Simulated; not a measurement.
# O6CaBa2W, PBE: a self-consistent calculation at fixed positions

Program: an electronic-structure code (development build), plane waves with its own PAW datasets. The cell is strained, with displaced atoms. It was generated, and needn't be a real material.

## Input

Lengths are in Å, energies in eV and positions fractional. Keys for the starting density, mixing and convergence are left out.

```yaml
crystal:
  lattice:
    - [-0.026218, 5.772326, -0.004976]
    - [5.754786, -0.026218, 0.012815]
    - [2.855211, 2.876577, -4.084821]
  atoms:
    - { symbol: O, position: [0.285254, 0.209666, 0.98737] }
    - { symbol: O, position: [0.206235, 0.73639, 0.002313] }
    - { symbol: O, position: [0.72725, 0.784379, 0.016533] }
    - { symbol: O, position: [0.784244, 0.246441, 0.013081] }
    - { symbol: Ca, position: [0.505439, 0.491958, 0.989667] }
    - { symbol: Ba, position: [0.749884, 0.257113, 0.506567] }
    - { symbol: Ba, position: [0.249746, 0.74955, 0.492047] }
    - { symbol: W, position: [0.009288, 0.002173, 0.995012] }
    - { symbol: O, position: [0.228944, 0.219748, 0.554908] }
    - { symbol: O, position: [0.786146, 0.762724, 0.459597] }
kpoints:
  mp_grid: { grid: [4, 4, 5], shift: [0.5, 0.5, 0.0] }
magnetization:
  spin_polarized: false
scf:
  occupations: { method: fermi_dirac }
  lower_state_search: "off"
hamiltonian:
  pseudopotentials: { kind: paw }
  xc: pbe
basis:
  ecutwfc: 420
```

## Result

- Free energy: -27517.5934 eV per cell, -2751.7593 eV per atom (its zero depends on the PAW datasets)
- Energy extrapolated to zero smearing: -27517.5934 eV per cell
- Valence electrons: 80
- k-points at the start of the run: 40
- Spin: not polarised

Electrons near each atom are the smooth valence density's integral over a sphere (radii in Å: O 0.95, Ca 1.40, Ba 1.40, W 1.40). The spheres may overlap, only waves up to 11 Å⁻¹ are summed, and the values aren't ionic charges.

| Atom | Electrons |
|---|---|
| O 1 | 5.79 |
| O 2 | 5.77 |
| O 3 | 5.75 |
| O 4 | 5.77 |
| Ca 5 | 9.12 |
| Ba 6 | 7.43 |
| Ba 7 | 7.43 |
| W 8 | 13.78 |
| O 9 | 5.83 |
| O 10 | 5.79 |

Long-wave Fourier components of the smooth valence density, as the integral over the cell of the density times exp(-iG·r), in electrons:

| h k l | d, Å | Re | Im |
|---|---|---|---|
| 1 0 1 | 4.720 | 5.32 | -0.66 |
| 0 1 0 | 4.716 | 5.96 | -0.35 |
| 1 0 0 | 4.712 | 5.18 | -0.21 |
| 0 1 1 | 4.696 | 8.05 | -0.69 |
| 1 -1 0 | 4.094 | 15.4 | -2.65 |
| 0 0 1 | 4.089 | 16.6 | 0.52 |
| 1 1 1 | 4.057 | 15.7 | 0.66 |
| 1 -1 1 | 2.899 | 10.2 | 1.28 |
| 1 -1 -1 | 2.887 | 9.34 | -1.33 |
| 2 0 1 | 2.886 | 11.3 | -1.12 |
| 1 1 0 | 2.883 | 9.90 | 0.31 |
| 0 2 1 | 2.877 | 11.1 | 0.56 |
| 1 1 2 | 2.877 | 9.83 | 1.67 |
| 2 -1 1 | 2.471 | -6.00 | 0.31 |

This state isn't known to be the ground state.
